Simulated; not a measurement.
# YTl, a composed functional: a self-consistent calculation at fixed positions

Program: an electronic-structure code (development build), plane waves with its own PAW datasets. The cell is a known structure type with other elements put in, at an estimated volume. It was generated, and needn't be a real material.

## Input

Lengths are in Å, energies in eV and positions fractional. Keys for the starting density, mixing and convergence are left out.

```yaml
crystal:
  lattice:
    - [3.833986, 0.0, 0.0]
    - [0.0, 3.833986, 0.0]
    - [0.0, 0.0, 3.833986]
  atoms:
    - { symbol: "Y", position: [0.5, 0.5, 0.5] }
    - { symbol: Tl, position: [0.0, 0.0, 0.0] }
kpoints:
  mp_grid: { grid: [3, 3, 3], shift: [0, 0, 0] }
magnetization:
  spin_polarized: false
scf:
  occupations: { method: fermi_dirac }
hamiltonian:
  pseudopotentials: { kind: paw }
  xc:
    exchange: pbe
    correlation: pbe
    exx: { coeff: 0.2, omega: 0.303 }
basis:
  ecutwfc: 420
```

## Result

The hybrid ran on the mesh above. Its free energy and density were then corrected to a 5×5×5 mesh, by adding the change that a PBE run showed between the two meshes.

- Free energy: -15298.4810 eV per cell, -7649.2405 eV per atom (its zero depends on the PAW datasets)
- Valence electrons: 24
- k-points at the start of the run: 4
- Spin: not polarised

Electrons near each atom are the smooth valence density's integral over a sphere (radii in Å: Y 1.40, Tl 1.40). The spheres may overlap, only waves up to 11 Å⁻¹ are summed, and the values aren't ionic charges.

| Atom | Electrons |
|---|---|
| Y 1 | 8.74 |
| Tl 2 | 11.41 |

Long-wave Fourier components of the smooth valence density, as its integral over the cell times exp(-iG·r), in electrons:

| h k l | d, Å | Re | Im |
|---|---|---|---|
| 0 0 1 | 3.834 | 2.11 | 0.00 |
| 0 1 0 | 3.834 | 2.11 | 0.00 |
| 1 0 0 | 3.834 | 2.11 | 0.00 |
| 0 1 1 | 2.711 | 10.7 | 0.00 |
| 0 1 -1 | 2.711 | 10.7 | 0.00 |
| 1 0 1 | 2.711 | 10.7 | 0.00 |
| 1 0 -1 | 2.711 | 10.7 | 0.00 |
| 1 1 0 | 2.711 | 10.7 | 0.00 |
| 1 -1 0 | 2.711 | 10.7 | 0.00 |
| 1 1 1 | 2.214 | 1.01 | 0.00 |
| 1 1 -1 | 2.214 | 1.01 | 0.00 |
| 1 -1 1 | 2.214 | 1.01 | 0.00 |
| 1 -1 -1 | 2.214 | 1.01 | 0.00 |
| 0 0 2 | 1.917 | 6.12 | 0.00 |

This state isn't known to be the ground state.
